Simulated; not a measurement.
# P4I8, r2SCAN: a self-consistent calculation at fixed positions

Program: an electronic-structure code (development build), plane waves with its own PAW datasets. The cell is a slab in vacuum. It was generated, and needn't be a real material.

## Input

Lengths are in Å, energies in eV and positions fractional. Keys for the starting density, mixing and convergence are left out.

```yaml
crystal:
  lattice:
    - [7.048284, 0.0, 0.0]
    - [0.614211, -4.416645, 0.0]
    - [0.0, 0.0, 30.00041988]
  atoms:
    - { symbol: P, position: [0.173935, 0.710042, 0.32110017] }
    - { symbol: P, position: [0.299783, 0.119391, 0.55359815] }
    - { symbol: P, position: [0.90172, 0.526315, 0.33684886] }
    - { symbol: P, position: [0.033507, 0.945301, 0.57148837] }
    - { symbol: I, position: [0.345696, 0.843763, 0.48487749] }
    - { symbol: I, position: [0.464396, 0.283481, 0.71667063] }
    - { symbol: I, position: [0.843244, 0.815587, 0.40850457] }
    - { symbol: I, position: [0.974687, 0.231047, 0.64082134] }
    - { symbol: I, position: [0.362305, 0.390379, 0.37287529] }
    - { symbol: I, position: [0.493531, 0.814431, 0.60775] }
    - { symbol: I, position: [0.707532, 0.831439, 0.28332937] }
    - { symbol: I, position: [0.822519, 0.285757, 0.51861048] }
kpoints:
  mp_grid: { grid: [3, 4, 1], shift: [0.0, 0.5, 0.0] }
magnetization:
  spin_polarized: false
scf:
  occupations: { method: gaussian, width: 0.159 }
  lower_state_search: "off"
hamiltonian:
  pseudopotentials: { kind: paw }
  xc: r2scan
efield:
  axis: 3
  dipole_correction: true
basis:
  ecutwfc: 500
```

## Result

- Free energy: -63259.1572 eV per cell, -5271.5964 eV per atom (its zero depends on the PAW datasets)
- Energy extrapolated to zero smearing: -63259.0722 eV per cell
- Valence electrons: 156
- k-points at the start of the run: 6
- Spin: not polarised

Electrons near each atom are the smooth valence density's integral over a sphere (radii in Å: P 1.39, I 1.40). The spheres may overlap, only waves up to 11 Å⁻¹ are summed, and the values aren't ionic charges.

| Atom | Electrons |
|---|---|
| P 1 | 4.38 |
| P 2 | 4.64 |
| P 3 | 4.51 |
| P 4 | 4.50 |
| I 5 | 15.12 |
| I 6 | 14.93 |
| I 7 | 15.06 |
| I 8 | 15.07 |
| I 9 | 15.09 |
| I 10 | 15.07 |
| I 11 | 15.11 |
| I 12 | 15.06 |

Long-wave Fourier components of the smooth valence density, as its integral over the cell times exp(-iG·r), in electrons:

| h k l | d, Å | Re | Im |
|---|---|---|---|
| 0 0 1 | 30.000 | -104 | -2.14 |
| 0 0 2 | 15.000 | 10.2 | -0.15 |
| 0 0 3 | 10.000 | 29.5 | 5.00 |
| 0 0 4 | 7.500 | -8.33 | -6.68 |
| 1 0 0 | 6.981 | -14.4 | 9.29 |
| 1 0 1 | 6.799 | 15.4 | -9.95 |
| 1 0 -1 | 6.799 | -9.28 | 5.36 |
| 1 0 2 | 6.329 | 9.05 | -5.32 |
| 1 0 -2 | 6.329 | 13.7 | -7.81 |
| 0 0 5 | 6.000 | -10.3 | 3.51 |
| 1 0 3 | 5.724 | -16.9 | 9.69 |
| 1 0 -3 | 5.724 | 9.41 | -5.71 |
| 1 0 4 | 5.110 | -5.73 | 6.01 |
| 1 0 -4 | 5.110 | -19.1 | 9.29 |

This state isn't known to be the ground state.
